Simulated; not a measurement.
# Se4In2Ag2, Hartree-Fock: a self-consistent calculation at fixed positions

Program: an electronic-structure code (development build), plane waves with its own PAW datasets. The cell is a crystal's, with a point defect. It was generated, and needn't be a real material.

## Input

Lengths are in Å, energies in eV and positions fractional. Keys for the starting density, mixing and convergence are left out.

```yaml
crystal:
  lattice:
    - [0.010011, 6.118623, -0.001048]
    - [6.121798, 0.010011, 0.0045]
    - [3.061593, 3.065322, -5.876286]
  atoms:
    - { symbol: Se, position: [0.520252, 0.511722, 0.00904] }
    - { symbol: In, position: [0.261486, 0.782406, 0.468939] }
    - { symbol: Ag, position: [0.992216, 0.013241, 0.012182] }
    - { symbol: Ag, position: [0.757732, 0.214646, 0.503139] }
    - { symbol: Se, position: [0.369478, 0.350076, 0.734803] }
    - { symbol: Se, position: [0.628557, 0.115745, 0.296588] }
    - { symbol: Se, position: [0.844768, 0.849548, 0.743278] }
    - { symbol: In, position: [0.103569, 0.619882, 0.262592] }
kpoints:
  mp_grid: { grid: [2, 2, 2], shift: [0, 0, 0] }
magnetization:
  spin_polarized: false
scf:
  occupations: { method: fermi_dirac }
hamiltonian:
  pseudopotentials: { kind: paw }
  xc: hf
basis:
  ecutwfc: 420
```

## Result

The hybrid ran on the mesh above. Its free energy and density were then corrected to a 4×4×3 mesh, by adding the change that a PBE run showed between the two meshes.

- Free energy: -47860.5914 eV per cell, -5982.5739 eV per atom (its zero depends on the PAW datasets)
- Valence electrons: 128
- k-points at the start of the run: 8
- Spin: not polarised

Electrons near each atom are the smooth valence density's integral over a sphere (radii in Å: Se 1.40, In 1.40, Ag 1.40). The spheres may overlap, only waves up to 11 Å⁻¹ are summed, and the values aren't ionic charges.

| Atom | Electrons |
|---|---|
| Se 1 | 14.80 |
| In 2 | 11.48 |
| Ag 3 | 18.10 |
| Ag 4 | 18.45 |
| Se 5 | 15.08 |
| Se 6 | 15.28 |
| Se 7 | 15.20 |
| In 8 | 11.53 |

Long-wave Fourier components of the smooth valence density, as its integral over the cell times exp(-iG·r), in electrons:

| h k l | d, Å | Re | Im |
|---|---|---|---|
| 0 0 1 | 5.878 | -3.57 | 0.08 |
| 0 1 0 | 5.433 | 10.9 | -8.34 |
| 1 0 1 | 5.428 | 5.26 | -6.81 |
| 1 0 0 | 5.427 | -0.19 | 13.5 |
| 0 1 1 | 5.426 | -4.26 | 5.08 |
| 1 1 1 | 4.335 | 0.35 | -17.8 |
| 1 -1 0 | 4.321 | 7.17 | 2.98 |
| 1 1 0 | 3.490 | 39.1 | 40.7 |
| 1 1 2 | 3.487 | 50.3 | -43.4 |
| 1 -1 1 | 3.483 | 50.6 | 41.9 |
| 1 -1 -1 | 3.479 | 48.6 | -44.7 |
| 0 1 -1 | 3.303 | -4.31 | 10.2 |
| 1 0 2 | 3.300 | 3.04 | 1.49 |
| 1 0 -1 | 3.299 | 4.23 | -4.53 |

This state isn't known to be the ground state.
